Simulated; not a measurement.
# GdS2Rb, PBE: a self-consistent calculation at fixed positions

Program: an electronic-structure code (development build), plane waves with its own PAW datasets. The cell is a known structure type with other elements put in, then strained and with its atoms displaced. It was generated, and needn't be a real material.

## Input

Lengths are in Å, energies in eV and positions fractional. Keys for the starting density, mixing and convergence are left out.

```yaml
crystal:
  lattice:
    - [2.180669, 3.64224, 0.018208]
    - [-1.983796, 3.528575, -0.006735]
    - [-0.019707, -2.378078, 7.892694]
  atoms:
    - { symbol: Gd, position: [0.446987, 0.503471, 0.538274] }
    - { symbol: S, position: [0.271794, 0.207822, 0.687014] }
    - { symbol: S, position: [0.794731, 0.721156, 0.289372] }
    - { symbol: Rb, position: [0.964682, 0.061385, 0.996623] }
kpoints:
  mp_grid: { grid: [5, 5, 3], shift: [0.0, 0.5, 0.0] }
magnetization:
  spin_polarized: true
scf:
  occupations: { method: fermi_dirac }
hamiltonian:
  pseudopotentials: { kind: paw }
  xc: pbe
basis:
  ecutwfc: 420
```

## Result

- Free energy: -14409.7958 eV per cell, -3602.4489 eV per atom (its zero depends on the PAW datasets)
- Energy extrapolated to zero smearing: -14409.7939 eV per cell
- Valence electrons: 39
- k-points at the start of the run: 38
- Spin: collinear
- Total spin moment of the cell: about 7.0 μB

Electrons near each atom are the smooth valence density's integral over a sphere (radii in Å: Gd 1.40, S 1.32, Rb 1.40). The spheres may overlap, only waves up to 11 Å⁻¹ are summed, and the values aren't ionic charges. The spin moments are the program's own, from other spheres that don't overlap.

| Atom | Electrons | Spin moment, μB |
|---|---|---|
| Gd 1 | 15.77 | 6.79 |
| S 2 | 5.55 | -0.01 |
| S 3 | 5.23 | -0.01 |
| Rb 4 | 7.48 | 0.00 |

Long-wave Fourier components of the smooth valence density, as its integral over the cell times exp(-iG·r), in electrons:

| h k l | d, Å | Re | Im |
|---|---|---|---|
| 0 0 1 | 7.896 | -11.4 | 3.62 |
| 0 0 2 | 3.948 | 10.5 | -6.50 |
| 1 0 0 | 3.648 | -5.80 | -2.95 |
| 1 1 -1 | 3.540 | -3.58 | -7.16 |
| 1 0 -1 | 3.507 | 8.38 | 9.25 |
| 0 1 0 | 3.472 | -6.72 | -1.57 |
| 1 1 0 | 3.431 | 9.21 | 2.70 |
| 0 1 -1 | 3.377 | 9.39 | -0.36 |
| 1 0 1 | 3.146 | 20.5 | 1.34 |
| 1 1 -2 | 3.061 | 16.3 | 5.91 |
| 0 1 1 | 3.011 | 18.9 | -2.68 |
| 1 0 -2 | 2.893 | -0.42 | -7.63 |
| 1 1 1 | 2.861 | -4.03 | -1.13 |
| 0 1 -2 | 2.834 | -2.64 | -5.78 |

This state isn't known to be the ground state.
